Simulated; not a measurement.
# Au12Zn4, r2SCAN: a self-consistent calculation at fixed positions

Program: an electronic-structure code (development build), plane waves with its own PAW datasets. The cell matches entry 1510520 of the Crystallography Open Database, at 1.043 times its volume per atom.

## Input

Lengths are in Å, energies in eV and positions fractional. Keys for the starting density, mixing and convergence are left out.

```yaml
crystal:
  lattice:
    - [8.44294559, 2.83206313, 0.0]
    - [8.44294559, -2.83206313, 0.0]
    - [0.0, 0.0, -5.67325377]
  atoms:
    - { symbol: Au, position: [0.5, 0.0, 0.75] }
    - { symbol: Au, position: [0.0, 0.5, 0.25] }
    - { symbol: Au, position: [0.5, 0.0, 0.25] }
    - { symbol: Au, position: [0.0, 0.5, 0.75] }
    - { symbol: Zn, position: [0.364, 0.364, 0.0] }
    - { symbol: Zn, position: [0.136, 0.136, 0.5] }
    - { symbol: Zn, position: [0.636, 0.636, 0.0] }
    - { symbol: Zn, position: [0.864, 0.864, 0.5] }
    - { symbol: Au, position: [0.166, 0.166, 0.0] }
    - { symbol: Au, position: [0.334, 0.334, 0.5] }
    - { symbol: Au, position: [0.834, 0.834, 0.0] }
    - { symbol: Au, position: [0.666, 0.666, 0.5] }
    - { symbol: Au, position: [0.19, 0.81, 0.69] }
    - { symbol: Au, position: [0.31, 0.69, 0.19] }
    - { symbol: Au, position: [0.81, 0.19, 0.31] }
    - { symbol: Au, position: [0.69, 0.31, 0.81] }
kpoints:
  mp_grid: { grid: [4, 4, 3], shift: [0.5, 0.5, 0.0] }
magnetization:
  spin_polarized: false
scf:
  occupations: { method: cold, width: 0.0197 }
  lower_state_search: "off"
hamiltonian:
  pseudopotentials: { kind: paw }
  xc: r2scan
basis:
  ecutwfc: 500
```

## Result

- Free energy: -171256.7046 eV per cell, -10703.5440 eV per atom (its zero depends on the PAW datasets)
- Energy extrapolated to zero smearing: -171256.7045 eV per cell
- Valence electrons: 276
- k-points at the start of the run: 12
- Spin: not polarised

Electrons near each atom are the smooth valence density's integral over a sphere (radii in Å: Au 1.40, Zn 1.40). The spheres may overlap, only waves up to 11 Å⁻¹ are summed, and the values aren't ionic charges.

| Atom | Electrons |
|---|---|
| Au 1 | 18.51 |
| Au 2 | 18.51 |
| Au 3 | 18.51 |
| Au 4 | 18.51 |
| Zn 5 | 11.19 |
| Zn 6 | 11.19 |
| Zn 7 | 11.19 |
| Zn 8 | 11.19 |
| Au 9 | 18.29 |
| Au 10 | 18.29 |
| Au 11 | 18.29 |
| Au 12 | 18.29 |
| Au 13 | 17.74 |
| Au 14 | 17.74 |
| Au 15 | 17.74 |
| Au 16 | 17.74 |

Long-wave Fourier components of the smooth valence density, as its integral over the cell times exp(-iG·r), in electrons:

| h k l | d, Å | Re | Im |
|---|---|---|---|
| 1 1 0 | 8.443 | -41.1 | 0.00 |
| 2 2 0 | 4.221 | 49.8 | 0.00 |
| 0 1 1 | 3.900 | -4.17 | 0.00 |
| 0 1 -1 | 3.900 | -4.17 | 0.00 |
| 1 0 1 | 3.900 | -4.17 | 0.00 |
| 1 0 -1 | 3.900 | -4.17 | 0.00 |
| 1 2 1 | 3.265 | -27.6 | 0.00 |
| 1 2 -1 | 3.265 | -27.6 | 0.00 |
| 2 1 1 | 3.265 | -27.6 | 0.00 |
| 2 1 -1 | 3.265 | -27.6 | 0.00 |
| 0 0 2 | 2.837 | 0.16 | 0.00 |
| 1 -1 0 | 2.832 | 0.21 | 0.00 |
| 3 3 0 | 2.814 | 57.4 | 0.00 |
| 1 1 2 | 2.689 | -13.7 | 0.00 |

This state isn't known to be the ground state.
